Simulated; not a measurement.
# B2Zn2Na4Au4Lu2, a composed functional: a self-consistent calculation at fixed positions

Program: an electronic-structure code (development build), plane waves with its own PAW datasets. The cell is a stack of two films. It was generated, and needn't be a real material.

## Input

Lengths are in Å, energies in eV and positions fractional. Keys for the starting density, mixing and convergence are left out.

```yaml
crystal:
  lattice:
    - [8.483526, -0.044154, -0.091643]
    - [0.028223, -5.308121, -0.011191]
    - [-0.080138, 0.01531, 7.431207]
  atoms:
    - { symbol: B, position: [0.743879, 0.31136, 0.293948] }
    - { symbol: B, position: [0.239106, 0.81646, 0.325436] }
    - { symbol: Zn, position: [0.245577, 0.55479, 0.062324] }
    - { symbol: Zn, position: [0.240179, 0.072342, 0.077379] }
    - { symbol: Na, position: [0.412868, 0.31353, 0.411339] }
    - { symbol: Na, position: [0.568618, 0.805805, 0.204613] }
    - { symbol: Na, position: [0.916496, 0.814125, 0.210245] }
    - { symbol: Na, position: [0.07669, 0.322843, 0.41299] }
    - { symbol: Au, position: [0.673956, 0.487124, 0.632804] }
    - { symbol: Au, position: [0.671839, 0.995683, 0.647676] }
    - { symbol: Au, position: [0.303925, 0.751223, 0.823961] }
    - { symbol: Au, position: [0.047436, 0.258302, 0.833547] }
    - { symbol: Lu, position: [0.95114, 0.754174, 0.822137] }
    - { symbol: Lu, position: [0.397471, 0.247556, 0.83126] }
kpoints:
  mp_grid: { grid: [2, 4, 3], shift: [0.5, 0.0, 0.5] }
magnetization:
  spin_polarized: false
scf:
  occupations: { method: fermi_dirac, width: 0.015 }
  lower_state_search: "off"
hamiltonian:
  pseudopotentials: { kind: paw }
  xc: { exchange: { rpbe: 0.6, rpw86: 0.4 }, correlation: pbe }
basis:
  ecutwfc: 420
```

## Result

- Free energy: -95237.5216 eV per cell, -6802.6801 eV per atom (its zero depends on the PAW datasets)
- Energy extrapolated to zero smearing: -95237.5188 eV per cell
- Valence electrons: 192
- k-points at the start of the run: 12
- Spin: not polarised

Electrons near each atom are the smooth valence density's integral over a sphere (radii in Å: B 1.15, Zn 1.40, Na 1.40, Au 1.40, Lu 1.40). The spheres may overlap, only waves up to 11 Å⁻¹ are summed, and the values aren't ionic charges.

| Atom | Electrons |
|---|---|
| B 1 | 2.05 |
| B 2 | 2.25 |
| Zn 3 | 11.89 |
| Zn 4 | 11.56 |
| Na 5 | 8.33 |
| Na 6 | 8.24 |
| Na 7 | 8.31 |
| Na 8 | 8.25 |
| Au 9 | 17.83 |
| Au 10 | 17.83 |
| Au 11 | 18.14 |
| Au 12 | 17.90 |
| Lu 13 | 22.80 |
| Lu 14 | 22.99 |

Long-wave Fourier components of the smooth valence density, as its integral over the cell times exp(-iG·r), in electrons:

| h k l | d, Å | Re | Im |
|---|---|---|---|
| 1 0 0 | 8.482 | -0.89 | -20.8 |
| 0 0 1 | 7.430 | 24.2 | 59.2 |
| 1 0 -1 | 5.649 | 20.8 | -41.7 |
| 1 0 1 | 5.530 | 11.0 | -41.3 |
| 0 1 0 | 5.308 | -0.90 | -1.69 |
| 1 1 0 | 4.521 | -18.8 | 20.7 |
| 1 -1 0 | 4.478 | 17.6 | -11.7 |
| 0 1 -1 | 4.327 | 1.86 | 14.4 |
| 0 1 1 | 4.311 | 11.9 | 11.2 |
| 2 0 0 | 4.241 | -1.44 | 6.62 |
| 1 1 -1 | 3.888 | 10.5 | 7.40 |
| 1 -1 -1 | 3.849 | -13.1 | -4.31 |
| 1 1 1 | 3.837 | -16.4 | 5.69 |
| 1 -1 1 | 3.822 | 18.8 | -7.26 |

This state isn't known to be the ground state.
